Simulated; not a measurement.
# MnScF6, PBE: a self-consistent calculation at fixed positions

Program: an electronic-structure code (development build), plane waves with its own PAW datasets. The cell is a known structure type with other elements put in, then strained and with its atoms displaced. It was generated, and needn't be a real material.

## Input

Lengths are in Å, energies in eV and positions fractional. Keys for the starting density, mixing and convergence are left out.

```yaml
crystal:
  lattice:
    - [5.520518, 0.088253, 0.125168]
    - [-2.68383, 4.762339, -0.03306]
    - [0.060609, -3.173921, 4.82163]
  atoms:
    - { symbol: Mn, position: [0.497281, 0.002258, 0.502286] }
    - { symbol: Sc, position: [0.983715, 0.990643, 0.000935] }
    - { symbol: F, position: [0.34601, 0.485988, 0.246686] }
    - { symbol: F, position: [0.767167, 0.104737, 0.245128] }
    - { symbol: F, position: [0.131133, 0.889291, 0.233721] }
    - { symbol: F, position: [0.652492, 0.515777, 0.755771] }
    - { symbol: F, position: [0.237066, 0.891464, 0.751466] }
    - { symbol: F, position: [0.854393, 0.098238, 0.760372] }
kpoints:
  mp_grid: { grid: [4, 5, 4], shift: [0.5, 0.0, 0.5] }
magnetization:
  spin_polarized: false
scf:
  occupations: { method: fermi_dirac }
  lower_state_search: "off"
hamiltonian:
  pseudopotentials: { kind: paw }
  xc: pbe
basis:
  ecutwfc: 420
```

## Result

- Free energy: -10889.7245 eV per cell, -1361.2156 eV per atom (its zero depends on the PAW datasets)
- Energy extrapolated to zero smearing: -10889.5370 eV per cell
- Valence electrons: 68
- k-points at the start of the run: 40
- Spin: not polarised

Electrons near each atom are the smooth valence density's integral over a sphere (radii in Å: Mn 1.40, Sc 1.40, F 0.96). The spheres may overlap, only waves up to 11 Å⁻¹ are summed, and the values aren't ionic charges.

| Atom | Electrons |
|---|---|
| Mn 1 | 13.82 |
| Sc 2 | 10.19 |
| F 3 | 6.64 |
| F 4 | 6.70 |
| F 5 | 6.67 |
| F 6 | 6.67 |
| F 7 | 6.66 |
| F 8 | 6.67 |

Long-wave Fourier components of the smooth valence density, as its integral over the cell times exp(-iG·r), in electrons:

| h k l | d, Å | Re | Im |
|---|---|---|---|
| 0 0 1 | 4.837 | -2.42 | 0.15 |
| 1 0 0 | 4.663 | -1.99 | 0.93 |
| 0 1 -1 | 4.546 | -2.09 | 0.36 |
| 1 -1 0 | 4.444 | -2.23 | 0.24 |
| 0 1 0 | 4.027 | 26.2 | 0.86 |
| 1 -1 1 | 4.018 | 26.7 | 0.04 |
| 1 0 -1 | 3.949 | 26.5 | 1.87 |
| 1 0 1 | 2.971 | 10.3 | 0.13 |
| 0 1 -2 | 2.880 | 9.00 | 0.75 |
| 1 -1 -1 | 2.831 | 9.40 | 0.80 |
| 1 1 -1 | 2.808 | 2.21 | 1.42 |
| 2 -1 0 | 2.757 | 1.24 | 1.33 |
| 1 -2 1 | 2.732 | 2.10 | 0.15 |
| 1 -1 2 | 2.510 | -6.05 | 0.08 |

This state isn't known to be the ground state.
